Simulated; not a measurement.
# Mo2Cl10, PBE: a self-consistent calculation at fixed positions

Program: an electronic-structure code (development build), plane waves with its own PAW datasets. The cell is strained, with displaced atoms. It was generated, and needn't be a real material.

## Input

Lengths are in Å, energies in eV and positions fractional. Keys for the starting density, mixing and convergence are left out.

```yaml
crystal:
  lattice:
    - [3.878893, -0.953563, 5.238578]
    - [-3.172312, 8.372898, 0.02678]
    - [-2.791878, -0.742838, 5.202442]
  atoms:
    - { symbol: Mo, position: [0.712211, 0.729316, 0.896705] }
    - { symbol: Mo, position: [0.270593, 0.270302, 0.14214] }
    - { symbol: Cl, position: [0.285475, 0.559445, 0.243051] }
    - { symbol: Cl, position: [0.696569, 0.449362, 0.762184] }
    - { symbol: Cl, position: [0.847879, 0.640971, 0.128961] }
    - { symbol: Cl, position: [0.097696, 0.346442, 0.907264] }
    - { symbol: Cl, position: [0.441564, 0.71749, 0.741457] }
    - { symbol: Cl, position: [0.489462, 0.275713, 0.327636] }
    - { symbol: Cl, position: [0.087812, 0.848099, 0.550851] }
    - { symbol: Cl, position: [0.929313, 0.13766, 0.421902] }
    - { symbol: Cl, position: [0.662499, 0.921081, 0.095468] }
    - { symbol: Cl, position: [0.319372, 0.07257, 0.915584] }
kpoints:
  mp_grid: { grid: [4, 3, 4], shift: [0.5, 0.0, 0.5] }
magnetization:
  spin_polarized: false
scf:
  occupations: { method: fermi_dirac }
  lower_state_search: "off"
hamiltonian:
  pseudopotentials: { kind: paw }
  xc: pbe
basis:
  ecutwfc: 420
```

## Result

- Free energy: -20714.6272 eV per cell, -1726.2189 eV per atom (its zero depends on the PAW datasets)
- Energy extrapolated to zero smearing: -20714.4297 eV per cell
- Valence electrons: 98
- k-points at the start of the run: 24
- Spin: not polarised

Electrons near each atom are the smooth valence density's integral over a sphere (radii in Å: Mo 1.40, Cl 1.28). The spheres may overlap, only waves up to 11 Å⁻¹ are summed, and the values aren't ionic charges.

| Atom | Electrons |
|---|---|
| Mo 1 | 12.90 |
| Mo 2 | 13.13 |
| Cl 3 | 6.23 |
| Cl 4 | 6.22 |
| Cl 5 | 6.27 |
| Cl 6 | 6.21 |
| Cl 7 | 6.21 |
| Cl 8 | 6.29 |
| Cl 9 | 6.23 |
| Cl 10 | 6.50 |
| Cl 11 | 6.28 |
| Cl 12 | 6.20 |

Long-wave Fourier components of the smooth valence density, as the integral over the cell of the density times exp(-iG·r), in electrons:

| h k l | d, Å | Re | Im |
|---|---|---|---|
| 0 1 0 | 8.173 | -6.18 | 0.57 |
| 1 -1 0 | 5.704 | 25.7 | 1.22 |
| 1 0 0 | 5.416 | -5.65 | -2.39 |
| 1 0 1 | 5.222 | -19.2 | 1.21 |
| 0 0 1 | 5.198 | 21.2 | -3.31 |
| 0 1 1 | 4.953 | -21.1 | 2.21 |
| 1 -1 1 | 4.739 | 16.8 | -0.16 |
| 1 -2 0 | 4.177 | 1.18 | 2.13 |
| 1 1 1 | 4.125 | -12.8 | -0.67 |
| 0 2 0 | 4.086 | -19.8 | -0.97 |
| 0 1 -1 | 3.978 | 10.1 | 2.52 |
| 1 1 0 | 3.852 | -17.5 | -2.78 |
| 0 2 1 | 3.665 | -9.84 | 0.66 |
| 1 -2 1 | 3.485 | 14.8 | -1.99 |

This state isn't known to be the ground state.
